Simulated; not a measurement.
# EuLi4O6K2, r2SCAN: a self-consistent calculation at fixed positions

Program: an electronic-structure code (development build), plane waves with its own PAW datasets. The cell is a known structure type with other elements put in, at an estimated volume. It was generated, and needn't be a real material.

## Input

Lengths are in Å, energies in eV and positions fractional. Keys for the starting density, mixing and convergence are left out.

```yaml
crystal:
  lattice:
    - [6.21834754, 0.0, 0.0]
    - [-3.10917377, 5.38525141, 0.0]
    - [0.0, 0.0, 5.35970589]
  atoms:
    - { symbol: Eu, position: [0.0, 0.0, 0.0] }
    - { symbol: Li, position: [0.5, 0.5, 0.0] }
    - { symbol: Li, position: [0.5, 0.0, 0.0] }
    - { symbol: Li, position: [0.0, 0.5, 0.0] }
    - { symbol: O, position: [0.1592, 0.8408, 0.2164] }
    - { symbol: O, position: [0.1592, 0.3184, 0.2164] }
    - { symbol: O, position: [0.6816, 0.8408, 0.2164] }
    - { symbol: O, position: [0.8408, 0.1592, 0.7836] }
    - { symbol: O, position: [0.3184, 0.1592, 0.7836] }
    - { symbol: O, position: [0.8408, 0.6816, 0.7836] }
    - { symbol: K, position: [0.3333, 0.6667, 0.6259] }
    - { symbol: K, position: [0.6667, 0.3333, 0.3741] }
    - { symbol: Li, position: [0.0, 0.0, 0.5] }
kpoints:
  mp_grid: { grid: [4, 4, 4], shift: [0.0, 0.0, 0.0] }
magnetization:
  spin_polarized: false
scf:
  occupations: { method: fermi_dirac }
  lower_state_search: standard
hamiltonian:
  pseudopotentials: { kind: paw }
  xc: r2scan
basis:
  ecutwfc: 500
```

## Result

- Free energy: -16097.0214 eV per cell, -1238.2324 eV per atom (its zero depends on the PAW datasets)
- Energy extrapolated to zero smearing: -16096.9190 eV per cell
- Valence electrons: 83
- k-points at the start of the run: 36 (the crystal's symmetry wasn't imposed)
- Spin: not polarised

Electrons near each atom are the smooth valence density's integral over a sphere (radii in Å: Eu 1.40, Li 1.40, O 0.95, K 1.40). The spheres may overlap, only waves up to 11 Å⁻¹ are summed, and the values aren't ionic charges.

| Atom | Electrons |
|---|---|
| Eu 1 | 15.65 |
| Li 2 | 2.93 |
| Li 3 | 2.92 |
| Li 4 | 2.93 |
| O 5 | 5.60 |
| O 6 | 5.61 |
| O 7 | 5.61 |
| O 8 | 5.60 |
| O 9 | 5.61 |
| O 10 | 5.61 |
| K 11 | 7.82 |
| K 12 | 7.82 |
| Li 13 | 2.85 |

Long-wave Fourier components of the smooth valence density, as its integral over the cell times exp(-iG·r), in electrons:

| h k l | d, Å | Re | Im |
|---|---|---|---|
| 0 1 0 | 5.385 | 14.1 | 0.00 |
| 1 0 0 | 5.385 | 14.1 | 0.00 |
| 1 -1 0 | 5.385 | 14.1 | 0.00 |
| 0 0 1 | 5.360 | 15.4 | 0.00 |
| 0 1 1 | 3.799 | 13.5 | 0.00 |
| 0 1 -1 | 3.799 | 12.5 | 0.00 |
| 1 0 1 | 3.799 | 12.5 | 0.00 |
| 1 0 -1 | 3.799 | 13.5 | 0.00 |
| 1 -1 1 | 3.799 | 13.5 | 0.00 |
| 1 -1 -1 | 3.799 | 12.4 | 0.00 |
| 1 1 0 | 3.109 | 10.9 | 0.00 |
| 1 -2 0 | 3.109 | 10.9 | 0.00 |
| 2 -1 0 | 3.109 | 10.9 | 0.00 |
| 0 2 0 | 2.693 | -1.46 | 0.00 |

This state isn't known to be the ground state.
